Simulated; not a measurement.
# Sr2Co2O6, r2SCAN +U: a self-consistent calculation at fixed positions

Program: an electronic-structure code (development build), plane waves with its own PAW datasets. The cell matches entry 1551939 of the Crystallography Open Database, at 1.016 times its volume per atom.

## Input

Lengths are in Å, energies in eV and positions fractional. Keys for the starting density, mixing and convergence are left out.

```yaml
crystal:
  lattice:
    - [3.84918526, 3.84918526, 0.0]
    - [3.84918526, -3.84918526, 0.0]
    - [0.0, 0.0, 3.84918526]
  atoms:
    - { symbol: Sr, position: [0.0, 0.0, 0.0] }
    - { symbol: Sr, position: [0.5, 0.5, 0.0] }
    - { symbol: Co, position: [0.0, 0.5, 0.5], spin: 3.0 }
    - { symbol: Co, position: [0.5, 0.0, 0.5], spin: 3.0 }
    - { symbol: O, position: [0.0, 0.5, 0.0] }
    - { symbol: O, position: [0.5, 0.0, 0.0] }
    - { symbol: O, position: [0.25, 0.75, 0.5] }
    - { symbol: O, position: [0.75, 0.25, 0.5] }
    - { symbol: O, position: [0.25, 0.25, 0.5] }
    - { symbol: O, position: [0.75, 0.75, 0.5] }
kpoints:
  mp_grid: { grid: [4, 4, 5], shift: [0.0, 0.0, 0.0] }
magnetization:
  spin_polarized: true
scf:
  occupations: { method: gaussian, width: 0.0863 }
hamiltonian:
  pseudopotentials: { kind: paw }
  xc: r2scan
  hubbard:
    projectors: all-electron-ortho-atomic
    sites: [{ species: Co, l: d, u_eff: 3.67 }]
basis:
  ecutwfc: 500
```

## Result

- Free energy: -20784.4420 eV per cell, -2078.4442 eV per atom (its zero depends on the PAW datasets)
- Energy extrapolated to zero smearing: -20784.4357 eV per cell
- Valence electrons: 90
- k-points at the start of the run: 42 (the crystal's symmetry wasn't imposed)
- Spin: collinear
- Total spin moment of the cell: about 6.4 μB

Electrons near each atom are the smooth valence density's integral over a sphere (radii in Å: Sr 1.40, Co 1.39, O 0.95). The spheres may overlap, only waves up to 11 Å⁻¹ are summed, and the values aren't ionic charges. The spin moments are the program's own, from other spheres that don't overlap.

| Atom | Electrons | Spin moment, μB |
|---|---|---|
| Sr 1 | 8.00 | 0.00 |
| Sr 2 | 8.00 | 0.00 |
| Co 3 | 17.43 | 2.69 |
| Co 4 | 17.43 | 2.69 |
| O 5 | 5.70 | 0.14 |
| O 6 | 5.70 | 0.14 |
| O 7 | 5.69 | 0.07 |
| O 8 | 5.69 | 0.07 |
| O 9 | 5.70 | 0.07 |
| O 10 | 5.70 | 0.07 |

Long-wave Fourier components of the smooth valence density, as its integral over the cell times exp(-iG·r), in electrons:

| h k l | d, Å | Re | Im |
|---|---|---|---|
| 0 0 1 | 3.849 | -25.4 | 0.00 |
| 1 1 0 | 3.849 | -25.4 | 0.00 |
| 1 -1 0 | 3.849 | -25.4 | 0.00 |
| 1 0 1 | 3.143 | 0.05 | 0.00 |
| 1 0 -1 | 3.143 | -0.05 | 0.00 |
| 0 2 0 | 2.722 | 23.0 | 0.00 |
| 1 1 1 | 2.722 | 23.0 | 0.00 |
| 1 1 -1 | 2.722 | 22.9 | 0.00 |
| 1 -1 1 | 2.722 | 22.9 | 0.00 |
| 1 -1 -1 | 2.722 | 23.0 | 0.00 |
| 2 0 0 | 2.722 | 23.0 | 0.00 |
| 1 2 0 | 2.434 | -0.05 | 0.00 |
| 1 -2 0 | 2.434 | 0.05 | 0.00 |
| 2 1 0 | 2.434 | 0.05 | 0.00 |

This state isn't known to be the ground state.
